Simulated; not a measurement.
# Tl2Np6, r2SCAN: a self-consistent calculation at fixed positions

Program: an electronic-structure code (development build), plane waves with its own PAW datasets. The cell matches entry 1522519 of the Crystallography Open Database, at 1.050 times its volume per atom.

## Input

Lengths are in Å, energies in eV and positions fractional. Keys for the starting density, mixing and convergence are left out.

```yaml
crystal:
  lattice:
    - [4.78901676, 4.78901676, 0.0]
    - [4.78901676, -4.78901676, 0.0]
    - [0.0, 0.0, 4.78901676]
  atoms:
    - { symbol: Tl, position: [0.0, 0.0, 0.0], spin: 0.0 }
    - { symbol: Tl, position: [0.5, 0.5, 0.0], spin: 0.0 }
    - { symbol: Np, position: [0.25, 0.75, 0.5], spin: 3.0 }
    - { symbol: Np, position: [0.75, 0.25, 0.5], spin: 3.0 }
    - { symbol: Np, position: [0.25, 0.25, 0.5], spin: 3.0 }
    - { symbol: Np, position: [0.75, 0.75, 0.5], spin: 3.0 }
    - { symbol: Np, position: [0.0, 0.5, 0.0], spin: 3.0 }
    - { symbol: Np, position: [0.5, 0.0, 0.0], spin: 3.0 }
kpoints:
  mp_grid: { grid: [3, 3, 4], shift: [0.5, 0.5, 0.5] }
magnetization:
  spin_polarized: true
scf:
  occupations: { method: fermi_dirac, width: 0.0833 }
hamiltonian:
  pseudopotentials: { kind: paw }
  xc: r2scan
basis:
  ecutwfc: 500
```

## Result

- Free energy: -110350.2080 eV per cell, -13793.7760 eV per atom (its zero depends on the PAW datasets)
- Energy extrapolated to zero smearing: -110350.1117 eV per cell
- Valence electrons: 116
- k-points at the start of the run: 18 (the crystal's symmetry wasn't imposed)
- Spin: collinear
- Total spin moment of the cell: about 28.3 μB

Electrons near each atom are the smooth valence density's integral over a sphere (radii in Å: Tl 1.40, Np 1.40). The spheres may overlap, only waves up to 11 Å⁻¹ are summed, and the values aren't ionic charges. The spin moments are the program's own, from other spheres that don't overlap.

| Atom | Electrons | Spin moment, μB |
|---|---|---|
| Tl 1 | 11.52 | -0.13 |
| Tl 2 | 11.52 | -0.13 |
| Np 3 | 12.17 | 4.26 |
| Np 4 | 12.17 | 4.26 |
| Np 5 | 12.17 | 4.26 |
| Np 6 | 12.17 | 4.26 |
| Np 7 | 12.17 | 4.27 |
| Np 8 | 12.17 | 4.27 |

Long-wave Fourier components of the smooth valence density, as the integral over the cell of the density times exp(-iG·r), in electrons:

| h k l | d, Å | Re | Im |
|---|---|---|---|
| 0 0 1 | 4.789 | -1.00 | 0.00 |
| 1 1 0 | 4.789 | -1.01 | 0.00 |
| 1 -1 0 | 4.789 | -1.01 | 0.00 |
| 0 2 0 | 3.386 | 0.60 | 0.00 |
| 1 1 1 | 3.386 | 0.61 | 0.00 |
| 1 1 -1 | 3.386 | 0.60 | 0.00 |
| 1 -1 1 | 3.386 | 0.60 | 0.00 |
| 1 -1 -1 | 3.386 | 0.60 | 0.00 |
| 2 0 0 | 3.386 | 0.60 | 0.00 |
| 0 2 1 | 2.765 | 47.0 | 0.00 |
| 0 2 -1 | 2.765 | 47.1 | 0.00 |
| 2 0 1 | 2.765 | 47.0 | 0.00 |
| 2 0 -1 | 2.765 | 47.1 | 0.00 |
| 0 0 2 | 2.394 | 37.1 | 0.00 |

A later search on this cell and these settings reached a state 1.8 meV per atom lower, so the state above isn't the ground state. An open f shell has many self-consistent states, and a run often ends in a higher one.
